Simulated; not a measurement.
# V2O4, r2SCAN +U: a self-consistent calculation at fixed positions

Program: an electronic-structure code (development build), plane waves with its own PAW datasets. The cell is a known structure type with other elements put in, at an estimated volume. It was generated, and needn't be a real material.

## Input

Lengths are in Å, energies in eV and positions fractional. Keys for the starting density, mixing and convergence are left out.

```yaml
crystal:
  lattice:
    - [4.55812435, 0.0, 0.0]
    - [0.0, 4.55812435, 0.0]
    - [0.0, 0.0, 2.99629068]
  atoms:
    - { symbol: V, position: [0.0, 0.0, 0.0], spin: 1.0 }
    - { symbol: V, position: [0.5, 0.5, 0.5], spin: 1.0 }
    - { symbol: O, position: [0.304, 0.304, 0.0] }
    - { symbol: O, position: [0.696, 0.696, 0.0] }
    - { symbol: O, position: [0.804, 0.196, 0.5] }
    - { symbol: O, position: [0.196, 0.804, 0.5] }
kpoints:
  mp_grid: { grid: [4, 4, 6], shift: [0.5, 0.5, 0.0] }
magnetization:
  spin_polarized: true
scf:
  occupations: { method: fermi_dirac }
hamiltonian:
  pseudopotentials: { kind: paw }
  xc: r2scan
  hubbard:
    projectors: all-electron-ortho-atomic
    sites: [{ species: V, l: d, u_eff: 6.57 }]
basis:
  ecutwfc: 500
```

## Result

- Free energy: -8103.6118 eV per cell, -1350.6020 eV per atom (its zero depends on the PAW datasets)
- Energy extrapolated to zero smearing: -8103.6118 eV per cell
- Valence electrons: 50
- k-points at the start of the run: 12
- Spin: collinear
- Total spin moment of the cell: about 2.0 μB

Electrons near each atom are the smooth valence density's integral over a sphere (radii in Å: V 1.40, O 0.95). The spheres may overlap, only waves up to 11 Å⁻¹ are summed, and the values aren't ionic charges. The spin moments are the program's own, from other spheres that don't overlap.

| Atom | Electrons | Spin moment, μB |
|---|---|---|
| V 1 | 12.86 | 0.95 |
| V 2 | 12.86 | 0.95 |
| O 3 | 5.80 | -0.09 |
| O 4 | 5.80 | -0.09 |
| O 5 | 5.80 | -0.09 |
| O 6 | 5.80 | -0.09 |

Long-wave Fourier components of the smooth valence density, as its integral over the cell times exp(-iG·r), in electrons:

| h k l | d, Å | Re | Im |
|---|---|---|---|
| 1 1 0 | 3.223 | 18.9 | 0.00 |
| 1 -1 0 | 3.223 | 18.9 | 0.00 |
| 0 1 1 | 2.504 | 8.68 | 0.00 |
| 0 1 -1 | 2.504 | 8.68 | 0.00 |
| 1 0 1 | 2.504 | 8.68 | 0.00 |
| 1 0 -1 | 2.504 | 8.68 | 0.00 |
| 0 2 0 | 2.279 | 1.79 | 0.00 |
| 2 0 0 | 2.279 | 1.79 | 0.00 |
| 1 1 1 | 2.195 | -12.2 | 0.00 |
| 1 1 -1 | 2.195 | -12.2 | 0.00 |
| 1 -1 1 | 2.195 | 12.2 | 0.00 |
| 1 -1 -1 | 2.195 | 12.2 | 0.00 |
| 1 2 0 | 2.038 | 7.63 | 0.00 |
| 1 -2 0 | 2.038 | -7.63 | 0.00 |

This state isn't known to be the ground state.
